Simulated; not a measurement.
# B2O6Li2Cd2, r2SCAN: a self-consistent calculation at fixed positions

Program: an electronic-structure code (development build), plane waves with its own PAW datasets. The cell is a known structure type with other elements put in, at an estimated volume, with no exact symmetry. It was generated, and needn't be a real material.

## Input

Lengths are in Å, energies in eV and positions fractional. Keys for the starting density, mixing and convergence are left out.

```yaml
crystal:
  lattice:
    - [1.92404299, 3.94039619, 2.5683663]
    - [5.92136738, 0.00456344, -0.00733516]
    - [-0.02557012, 0.12736457, -5.14255717]
  atoms:
    - { symbol: B, position: [0.181102, 0.691655, 0.936102] }
    - { symbol: B, position: [0.828292, 0.280174, 0.074664] }
    - { symbol: O, position: [0.364293, 0.835657, 0.842429] }
    - { symbol: O, position: [0.646637, 0.160032, 0.133338] }
    - { symbol: O, position: [0.246598, 0.684924, 0.196624] }
    - { symbol: O, position: [0.731242, 0.289568, 0.777192] }
    - { symbol: Li, position: [0.410708, 0.345895, 0.346506] }
    - { symbol: Li, position: [0.584418, 0.648453, 0.666209] }
    - { symbol: Cd, position: [0.108836, 0.277227, 0.716438] }
    - { symbol: Cd, position: [0.827926, 0.755348, 0.240405] }
    - { symbol: O, position: [0.106375, 0.299408, 0.334638] }
    - { symbol: O, position: [0.973462, 0.682935, 0.718557] }
kpoints:
  mp_grid: { grid: [5, 4, 4], shift: [0.0, 0.5, 0.0] }
magnetization:
  spin_polarized: false
scf:
  occupations: { method: gaussian, width: 0.0121 }
  lower_state_search: "off"
hamiltonian:
  pseudopotentials: { kind: paw }
  xc: r2scan
basis:
  ecutwfc: 500
```

## Result

- Free energy: -20675.7598 eV per cell, -1722.9800 eV per atom (its zero depends on the PAW datasets)
- Energy extrapolated to zero smearing: -20675.7598 eV per cell
- Valence electrons: 88
- k-points at the start of the run: 40
- Spin: not polarised

Electrons near each atom are the smooth valence density's integral over a sphere (radii in Å: B 1.15, O 0.95, Li 1.40, Cd 1.40). The spheres may overlap, only waves up to 11 Å⁻¹ are summed, and the values aren't ionic charges.

| Atom | Electrons |
|---|---|
| B 1 | 6.79 |
| B 2 | 4.79 |
| O 3 | 5.74 |
| O 4 | 5.82 |
| O 5 | 6.10 |
| O 6 | 5.95 |
| Li 7 | 4.79 |
| Li 8 | 3.93 |
| Cd 9 | 19.06 |
| Cd 10 | 18.91 |
| O 11 | 5.93 |
| O 12 | 6.21 |

Long-wave Fourier components of the smooth valence density, as its integral over the cell times exp(-iG·r), in electrons:

| h k l | d, Å | Re | Im |
|---|---|---|---|
| 0 1 0 | 5.341 | -7.97 | -0.30 |
| 0 0 1 | 4.376 | 3.94 | 1.05 |
| 1 0 -1 | 4.278 | -22.0 | -0.46 |
| 1 1 0 | 4.184 | -16.7 | 0.58 |
| 1 0 0 | 4.001 | 19.4 | 1.56 |
| 0 1 1 | 3.832 | 24.2 | 2.97 |
| 1 1 -1 | 3.822 | -13.2 | 0.91 |
| 0 1 -1 | 3.065 | -13.1 | 8.19 |
| 1 -1 -1 | 3.003 | -4.65 | 5.27 |
| 1 2 0 | 2.864 | -12.4 | -0.77 |
| 1 -1 0 | 2.693 | 2.78 | 5.89 |
| 0 2 0 | 2.671 | -43.4 | 2.72 |
| 1 1 1 | 2.580 | 27.1 | 6.16 |
| 1 0 -2 | 2.571 | -21.5 | 0.64 |

This state isn't known to be the ground state.
